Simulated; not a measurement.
# Cs2Bi2Pt2Cl2, PBE: a self-consistent calculation at fixed positions

Program: an electronic-structure code (development build), plane waves with its own PAW datasets. The cell is a known structure type with other elements put in, at an estimated volume. It was generated, and needn't be a real material.

## Input

Lengths are in Å, energies in eV and positions fractional. Keys for the starting density, mixing and convergence are left out.

```yaml
crystal:
  lattice:
    - [4.69157, 0.0, 0.0]
    - [2.345785, -7.604428, 0.0]
    - [0.0, 0.0, -7.417652]
  atoms:
    - { symbol: Cs, position: [0.39647, 0.20706, 0.25] }
    - { symbol: Cs, position: [0.60353, 0.79294, 0.75] }
    - { symbol: Bi, position: [0.29755, 0.4049, 0.75] }
    - { symbol: Bi, position: [0.70245, 0.5951, 0.25] }
    - { symbol: Pt, position: [0.88317, 0.23366, 0.75] }
    - { symbol: Pt, position: [0.11683, 0.76634, 0.25] }
    - { symbol: Cl, position: [0.0, 0.0, 0.5] }
    - { symbol: Cl, position: [0.0, 0.0, 0.0] }
kpoints:
  mp_grid: { grid: [4, 3, 3], shift: [0.0, 0.0, 0.5] }
magnetization:
  spin_polarized: false
scf:
  occupations: { method: fermi_dirac, width: 0.0146 }
  lower_state_search: "off"
hamiltonian:
  pseudopotentials: { kind: paw }
  xc: pbe
basis:
  ecutwfc: 420
```

## Result

- Free energy: -63342.9121 eV per cell, -7917.8640 eV per atom (its zero depends on the PAW datasets)
- Energy extrapolated to zero smearing: -63342.9104 eV per cell
- Valence electrons: 98
- k-points at the start of the run: 14
- Spin: not polarised

Electrons near each atom are the smooth valence density's integral over a sphere (radii in Å: Cs 1.40, Bi 1.40, Pt 1.40, Cl 1.28). The spheres may overlap, only waves up to 11 Å⁻¹ are summed, and the values aren't ionic charges.

| Atom | Electrons |
|---|---|
| Cs 1 | 6.70 |
| Cs 2 | 6.70 |
| Bi 3 | 12.83 |
| Bi 4 | 12.83 |
| Pt 5 | 16.85 |
| Pt 6 | 16.85 |
| Cl 7 | 6.22 |
| Cl 8 | 6.22 |

Long-wave Fourier components of the smooth valence density, as its integral over the cell times exp(-iG·r), in electrons:

| h k l | d, Å | Re | Im |
|---|---|---|---|
| 0 1 0 | 7.604 | -2.13 | 0.00 |
| 0 1 1 | 5.310 | 31.9 | 0.00 |
| 0 1 -1 | 5.310 | -31.9 | 0.00 |
| 1 0 0 | 4.483 | 16.7 | 0.00 |
| 1 1 0 | 4.483 | 16.7 | 0.00 |
| 1 0 1 | 3.837 | -4.20 | 0.00 |
| 1 0 -1 | 3.837 | 4.20 | 0.00 |
| 1 1 1 | 3.837 | 4.20 | 0.00 |
| 1 1 -1 | 3.837 | -4.20 | 0.00 |
| 0 2 0 | 3.802 | -16.7 | 0.00 |
| 0 0 2 | 3.709 | -44.3 | 0.00 |
| 1 2 0 | 3.443 | 10.6 | 0.00 |
| 1 -1 0 | 3.443 | 10.6 | 0.00 |
| 0 2 1 | 3.384 | -15.6 | 0.00 |

This state isn't known to be the ground state.
